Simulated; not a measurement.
# NaCr4As3, a composed functional: a self-consistent calculation at fixed positions

Program: an electronic-structure code (development build), plane waves with its own PAW datasets. The cell is a known structure type with other elements put in, at an estimated volume. It was generated, and needn't be a real material.

## Input

Lengths are in Å, energies in eV and positions fractional. Keys for the starting density, mixing and convergence are left out.

```yaml
crystal:
  lattice:
    - [2.01570435, 3.49129702, 0.0]
    - [-2.01570435, 3.49129702, 0.0]
    - [0.0, -2.32753134, 10.16042565]
  atoms:
    - { symbol: Na, position: [0.5, 0.5, 0.5] }
    - { symbol: Cr, position: [0.09568, 0.09568, 0.28704] }
    - { symbol: Cr, position: [0.90432, 0.90432, 0.71296] }
    - { symbol: Cr, position: [0.29908, 0.29908, 0.89724] }
    - { symbol: Cr, position: [0.70092, 0.70092, 0.10276] }
    - { symbol: As, position: [0.22053, 0.22053, 0.66159] }
    - { symbol: As, position: [0.77947, 0.77947, 0.33841] }
    - { symbol: As, position: [0.0, 0.0, 0.0] }
kpoints:
  mp_grid: { grid: [3, 3, 1], shift: [0, 0, 0] }
magnetization:
  spin_polarized: false
scf:
  occupations: { method: fermi_dirac }
hamiltonian:
  pseudopotentials: { kind: paw }
  xc:
    exchange: pbe
    correlation: pbe
    exx: { coeff: 0.157, omega: 0.257 }
basis:
  ecutwfc: 420
```

## Result

The hybrid ran on the mesh above. Its free energy and density were then corrected to a 5×5×2 mesh, by adding the change that a PBE run showed between the two meshes.

- Free energy: -29558.4215 eV per cell, -3694.8027 eV per atom (its zero depends on the PAW datasets)
- Valence electrons: 110
- k-points at the start of the run: 4
- Spin: not polarised

Electrons near each atom are the smooth valence density's integral over a sphere (radii in Å: Na 1.40, Cr 1.40, As 1.40). The spheres may overlap, only waves up to 11 Å⁻¹ are summed, and the values aren't ionic charges.

| Atom | Electrons |
|---|---|
| Na 1 | 8.48 |
| Cr 2 | 13.36 |
| Cr 3 | 13.36 |
| Cr 4 | 13.26 |
| Cr 5 | 13.26 |
| As 6 | 14.49 |
| As 7 | 14.49 |
| As 8 | 14.31 |

Long-wave Fourier components of the smooth valence density, as its integral over the cell times exp(-iG·r), in electrons:

| h k l | d, Å | Re | Im |
|---|---|---|---|
| 0 0 1 | 10.160 | 5.80 | 0.00 |
| 0 0 2 | 5.080 | -5.54 | 0.00 |
| 1 0 0 | 3.469 | 18.5 | 0.00 |
| 0 1 0 | 3.469 | 18.5 | 0.00 |
| 1 1 -1 | 3.469 | 18.6 | 0.00 |
| 1 0 -1 | 3.403 | -11.7 | 0.00 |
| 0 1 -1 | 3.403 | -11.7 | 0.00 |
| 1 1 0 | 3.403 | -11.7 | 0.00 |
| 0 0 3 | 3.387 | 31.2 | 0.00 |
| 1 0 1 | 3.174 | 24.7 | 0.00 |
| 0 1 1 | 3.174 | 24.7 | 0.00 |
| 1 1 -2 | 3.174 | 24.7 | 0.00 |
| 1 0 -2 | 3.030 | -17.8 | 0.00 |
| 1 1 1 | 3.030 | -17.8 | 0.00 |

This state isn't known to be the ground state.
